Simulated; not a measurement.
# Ca2Pd6O8, r2SCAN: a self-consistent calculation at fixed positions

Program: an electronic-structure code (development build), plane waves with its own PAW datasets. The cell is disordered. It was generated, and needn't be a real material.

## Input

Lengths are in Å, energies in eV and positions fractional. Keys for the starting density, mixing and convergence are left out.

```yaml
crystal:
  lattice:
    - [5.356419, 0.118968, -0.062309]
    - [0.391893, 5.730211, 0.043774]
    - [0.257101, -0.601838, 6.315297]
  atoms:
    - { symbol: Ca, position: [0.358758, 0.25906, 0.26407] }
    - { symbol: Ca, position: [0.991911, 0.42511, 0.934073] }
    - { symbol: Pd, position: [0.557653, 0.26735, 0.742331] }
    - { symbol: Pd, position: [0.653566, 0.833982, 0.138586] }
    - { symbol: Pd, position: [0.914328, 0.952003, 0.820389] }
    - { symbol: Pd, position: [0.758886, 0.645498, 0.540022] }
    - { symbol: Pd, position: [0.402656, 0.85869, 0.793292] }
    - { symbol: Pd, position: [0.172952, 0.801858, 0.185015] }
    - { symbol: O, position: [0.393779, 0.532625, 0.558925] }
    - { symbol: O, position: [0.066864, 0.941197, 0.502611] }
    - { symbol: O, position: [0.707784, 0.482942, 0.230553] }
    - { symbol: O, position: [0.428427, 0.895257, 0.426537] }
    - { symbol: O, position: [0.907742, 0.210015, 0.511626] }
    - { symbol: O, position: [0.122036, 0.650982, 0.664098] }
    - { symbol: O, position: [0.192325, 0.242786, 0.613836] }
    - { symbol: O, position: [0.50321, 0.51943, 0.012726] }
kpoints:
  mp_grid: { grid: [4, 3, 3], shift: [0.5, 0.5, 0.5] }
magnetization:
  spin_polarized: false
scf:
  occupations: { method: fermi_dirac, width: 0.0108 }
  lower_state_search: "off"
hamiltonian:
  pseudopotentials: { kind: paw }
  xc: r2scan
basis:
  ecutwfc: 500
```

## Result

- Free energy: -50083.4457 eV per cell, -3130.2154 eV per atom (its zero depends on the PAW datasets)
- Energy extrapolated to zero smearing: -50083.4437 eV per cell
- Valence electrons: 176
- k-points at the start of the run: 18
- Spin: not polarised

Electrons near each atom are the smooth valence density's integral over a sphere (radii in Å: Ca 1.40, Pd 1.40, O 0.95). The spheres may overlap, only waves up to 11 Å⁻¹ are summed, and the values aren't ionic charges.

| Atom | Electrons |
|---|---|
| Ca 1 | 8.58 |
| Ca 2 | 8.63 |
| Pd 3 | 17.41 |
| Pd 4 | 17.49 |
| Pd 5 | 17.54 |
| Pd 6 | 17.39 |
| Pd 7 | 17.39 |
| Pd 8 | 17.35 |
| O 9 | 5.59 |
| O 10 | 5.47 |
| O 11 | 5.57 |
| O 12 | 5.55 |
| O 13 | 5.45 |
| O 14 | 5.62 |
| O 15 | 5.55 |
| O 16 | 5.55 |

Long-wave Fourier components of the smooth valence density, as its integral over the cell times exp(-iG·r), in electrons:

| h k l | d, Å | Re | Im |
|---|---|---|---|
| 0 0 1 | 6.323 | -3.48 | 20.6 |
| 0 1 0 | 5.699 | 10.6 | 30.7 |
| 1 0 0 | 5.333 | -12.5 | 4.94 |
| 0 1 -1 | 4.429 | -5.40 | 2.19 |
| 1 0 1 | 4.148 | -7.55 | 2.01 |
| 1 1 0 | 4.088 | 5.73 | -4.95 |
| 0 1 1 | 4.061 | 21.5 | 12.1 |
| 1 0 -1 | 4.009 | 1.02 | -0.43 |
| 1 -1 0 | 3.725 | 8.21 | -11.6 |
| 1 1 -1 | 3.490 | 12.4 | -1.63 |
| 1 1 1 | 3.378 | -5.40 | 15.7 |
| 1 -1 1 | 3.330 | -11.4 | 7.25 |
| 0 0 2 | 3.161 | -18.1 | -16.9 |
| 1 -1 -1 | 3.101 | -6.93 | 13.7 |

This state isn't known to be the ground state.
